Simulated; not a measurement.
# S8Cd2Al4, a composed functional: a self-consistent calculation at fixed positions

Program: an electronic-structure code (development build), plane waves with its own PAW datasets. The cell is a slab in vacuum. It was generated, and needn't be a real material.

## Input

Lengths are in Å, energies in eV and positions fractional. Keys for the starting density, mixing and convergence are left out.

```yaml
crystal:
  lattice:
    - [6.326337, 0.0, 0.0]
    - [-2.346108, 4.95203, 0.0]
    - [0.0, 0.0, 25.97819107]
  atoms:
    - { symbol: S, position: [0.902269, 0.167358, 0.39712121] }
    - { symbol: S, position: [0.353972, 0.427488, 0.57808445] }
    - { symbol: S, position: [0.312523, 0.888206, 0.35065953] }
    - { symbol: S, position: [0.774093, 0.165252, 0.53563229] }
    - { symbol: S, position: [0.196658, 0.846933, 0.48919691] }
    - { symbol: S, position: [0.558578, 0.041077, 0.67280247] }
    - { symbol: S, position: [0.597182, 0.561921, 0.44539991] }
    - { symbol: S, position: [0.984745, 0.787975, 0.63289991] }
    - { symbol: Cd, position: [0.264987, 0.605739, 0.4252931] }
    - { symbol: Cd, position: [0.69547, 0.876255, 0.60276305] }
    - { symbol: Al, position: [0.64369, 0.336946, 0.36992129] }
    - { symbol: Al, position: [0.054385, 0.531146, 0.55450145] }
    - { symbol: Al, position: [0.991066, 0.015404, 0.32719753] }
    - { symbol: Al, position: [0.501007, 0.305677, 0.5118349] }
kpoints:
  mp_grid: { grid: [3, 4, 1], shift: [0.5, 0.5, 0.0] }
magnetization:
  spin_polarized: false
scf:
  occupations: { method: fermi_dirac }
  lower_state_search: "off"
hamiltonian:
  pseudopotentials: { kind: paw }
  xc: { exchange: { b88: 0.3, rpw86: 0.7 }, correlation: lyp }
efield:
  axis: 3
  dipole_correction: true
basis:
  ecutwfc: 420
```

## Result

- Free energy: -26084.0270 eV per cell, -1863.1448 eV per atom (its zero depends on the PAW datasets)
- Energy extrapolated to zero smearing: -26083.8906 eV per cell
- Valence electrons: 100
- k-points at the start of the run: 6
- Spin: not polarised

Electrons near each atom are the smooth valence density's integral over a sphere (radii in Å: S 1.32, Cd 1.40, Al 1.40). The spheres may overlap, only waves up to 11 Å⁻¹ are summed, and the values aren't ionic charges.

| Atom | Electrons |
|---|---|
| S 1 | 5.46 |
| S 2 | 5.48 |
| S 3 | 5.34 |
| S 4 | 5.70 |
| S 5 | 5.53 |
| S 6 | 4.96 |
| S 7 | 5.59 |
| S 8 | 5.21 |
| Cd 9 | 19.10 |
| Cd 10 | 19.19 |
| Al 11 | 1.95 |
| Al 12 | 2.45 |
| Al 13 | 1.97 |
| Al 14 | 2.55 |

Long-wave Fourier components of the smooth valence density, as its integral over the cell times exp(-iG·r), in electrons:

| h k l | d, Å | Re | Im |
|---|---|---|---|
| 0 0 1 | 25.978 | -80.1 | 2.51 |
| 0 0 2 | 12.989 | 34.4 | -2.47 |
| 0 0 3 | 8.659 | 8.27 | -0.93 |
| 0 0 4 | 6.495 | -29.1 | 6.15 |
| 1 0 0 | 5.717 | -9.11 | -0.44 |
| 1 0 1 | 5.584 | -11.8 | -2.39 |
| 1 0 -1 | 5.584 | 25.9 | 6.33 |
| 1 0 2 | 5.233 | 26.2 | -0.79 |
| 1 0 -2 | 5.233 | -31.3 | -10.0 |
| 0 0 5 | 5.196 | 29.5 | -10.4 |
| 0 1 0 | 4.952 | 5.23 | 21.6 |
| 1 -1 0 | 4.931 | -7.12 | 25.9 |
| 0 1 1 | 4.864 | -2.80 | -5.35 |
| 0 1 -1 | 4.864 | 2.91 | -29.5 |

This state isn't known to be the ground state.
